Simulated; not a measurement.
# Ir3NF3, r2SCAN: a self-consistent calculation at fixed positions

Program: an electronic-structure code (development build), plane waves with its own PAW datasets. The cell is a known structure type with other elements put in, at an estimated volume. It was generated, and needn't be a real material.

## Input

Lengths are in Å, energies in eV and positions fractional. Keys for the starting density, mixing and convergence are left out.

```yaml
crystal:
  lattice:
    - [4.114038, 0.0, 0.0]
    - [0.0, 4.114038, 0.0]
    - [0.0, 0.0, 4.114038]
  atoms:
    - { symbol: Ir, position: [0.0, 0.5, 0.5] }
    - { symbol: Ir, position: [0.5, 0.0, 0.5] }
    - { symbol: Ir, position: [0.5, 0.5, 0.0] }
    - { symbol: "N", position: [0.5, 0.5, 0.5] }
    - { symbol: F, position: [0.5, 0.0, 0.0] }
    - { symbol: F, position: [0.0, 0.5, 0.0] }
    - { symbol: F, position: [0.0, 0.0, 0.5] }
kpoints:
  mp_grid: { grid: [5, 5, 5], shift: [0.5, 0.5, 0.5] }
magnetization:
  spin_polarized: false
scf:
  occupations: { method: fermi_dirac }
  lower_state_search: "off"
hamiltonian:
  pseudopotentials: { kind: paw }
  xc: r2scan
basis:
  ecutwfc: 500
```

## Result

- Free energy: -38644.5025 eV per cell, -5520.6432 eV per atom (its zero depends on the PAW datasets)
- Energy extrapolated to zero smearing: -38644.4228 eV per cell
- Valence electrons: 77
- k-points at the start of the run: 10
- Spin: not polarised

Electrons near each atom are the smooth valence density's integral over a sphere (radii in Å: Ir 1.40, N 1.02, F 0.96). The spheres may overlap, only waves up to 11 Å⁻¹ are summed, and the values aren't ionic charges.

| Atom | Electrons |
|---|---|
| Ir 1 | 16.57 |
| Ir 2 | 16.57 |
| Ir 3 | 16.57 |
| N 4 | 5.31 |
| F 5 | 6.90 |
| F 6 | 6.90 |
| F 7 | 6.90 |

Long-wave Fourier components of the smooth valence density, as its integral over the cell times exp(-iG·r), in electrons:

| h k l | d, Å | Re | Im |
|---|---|---|---|
| 0 0 1 | 4.114 | -10.6 | 0.00 |
| 0 1 0 | 4.114 | -10.6 | 0.00 |
| 1 0 0 | 4.114 | -10.6 | 0.00 |
| 0 1 1 | 2.909 | -11.7 | 0.00 |
| 0 1 -1 | 2.909 | -11.7 | 0.00 |
| 1 0 1 | 2.909 | -11.7 | 0.00 |
| 1 0 -1 | 2.909 | -11.7 | 0.00 |
| 1 1 0 | 2.909 | -11.7 | 0.00 |
| 1 -1 0 | 2.909 | -11.7 | 0.00 |
| 1 1 1 | 2.375 | 6.44 | 0.00 |
| 1 1 -1 | 2.375 | 6.44 | 0.00 |
| 1 -1 1 | 2.375 | 6.44 | 0.00 |
| 1 -1 -1 | 2.375 | 6.44 | 0.00 |
| 0 0 2 | 2.057 | 32.7 | 0.00 |

This state isn't known to be the ground state.
